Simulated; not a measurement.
# Ag2Hg2As2S6, r2SCAN: a self-consistent calculation at fixed positions

Program: an electronic-structure code (development build), plane waves with its own PAW datasets. The cell is strained, with displaced atoms. It was generated, and needn't be a real material.

## Input

Lengths are in Å, energies in eV and positions fractional. Keys for the starting density, mixing and convergence are left out.

```yaml
crystal:
  lattice:
    - [-7.483775, 0.142462, 0.010592]
    - [-1.266951, -5.538357, 3.038044]
    - [-1.474877, 5.608976, 3.072921]
  atoms:
    - { symbol: Ag, position: [0.755095, 0.99447, 0.035869] }
    - { symbol: Ag, position: [0.250198, 0.021834, 0.980261] }
    - { symbol: Hg, position: [0.21495, 0.69747, 0.325725] }
    - { symbol: Hg, position: [0.714793, 0.326703, 0.707928] }
    - { symbol: As, position: [0.705294, 0.681755, 0.384261] }
    - { symbol: As, position: [0.220192, 0.364346, 0.672477] }
    - { symbol: S, position: [0.572046, 0.417078, 0.444459] }
    - { symbol: S, position: [0.091504, 0.426718, 0.417995] }
    - { symbol: S, position: [0.00529, 0.181151, 0.748083] }
    - { symbol: S, position: [0.526311, 0.735058, 0.185111] }
    - { symbol: S, position: [0.559623, 0.008737, 0.769662] }
    - { symbol: S, position: [0.061939, 0.768731, 0.028145] }
kpoints:
  mp_grid: { grid: [3, 4, 4], shift: [0.0, 0.5, 0.0] }
magnetization:
  spin_polarized: false
scf:
  occupations: { method: fermi_dirac, width: 0.0703 }
  lower_state_search: "off"
hamiltonian:
  pseudopotentials: { kind: paw }
  xc: r2scan
basis:
  ecutwfc: 500
```

## Result

- Free energy: -58029.2462 eV per cell, -4835.7705 eV per atom (its zero depends on the PAW datasets)
- Energy extrapolated to zero smearing: -58029.2462 eV per cell
- Valence electrons: 144
- k-points at the start of the run: 24
- Spin: not polarised

Electrons near each atom are the smooth valence density's integral over a sphere (radii in Å: Ag 1.40, Hg 1.40, As 1.40, S 1.32). The spheres may overlap, only waves up to 11 Å⁻¹ are summed, and the values aren't ionic charges.

| Atom | Electrons |
|---|---|
| Ag 1 | 18.03 |
| Ag 2 | 18.14 |
| Hg 3 | 18.69 |
| Hg 4 | 18.68 |
| As 5 | 14.32 |
| As 6 | 14.11 |
| S 7 | 5.41 |
| S 8 | 5.44 |
| S 9 | 5.46 |
| S 10 | 5.49 |
| S 11 | 5.51 |
| S 12 | 5.42 |

Long-wave Fourier components of the smooth valence density, as the integral over the cell of the density times exp(-iG·r), in electrons:

| h k l | d, Å | Re | Im |
|---|---|---|---|
| 1 0 0 | 6.821 | -0.96 | -0.24 |
| 0 1 -1 | 5.571 | -0.04 | -0.95 |
| 0 0 1 | 5.369 | 3.15 | 2.74 |
| 0 1 0 | 5.341 | 4.17 | 1.76 |
| 1 0 1 | 5.297 | -3.53 | -0.52 |
| 1 1 0 | 5.152 | 7.03 | 0.72 |
| 1 -1 1 | 4.384 | 5.23 | -4.99 |
| 1 1 -1 | 4.249 | -4.74 | 3.70 |
| 1 -1 0 | 3.642 | -6.05 | 3.62 |
| 1 0 -1 | 3.610 | 8.26 | -1.34 |
| 2 0 1 | 3.545 | -6.97 | 12.1 |
| 2 1 0 | 3.465 | -3.46 | 13.4 |
| 2 0 0 | 3.410 | -57.3 | -31.2 |
| 1 1 1 | 3.346 | 4.98 | -0.42 |

This state isn't known to be the ground state.
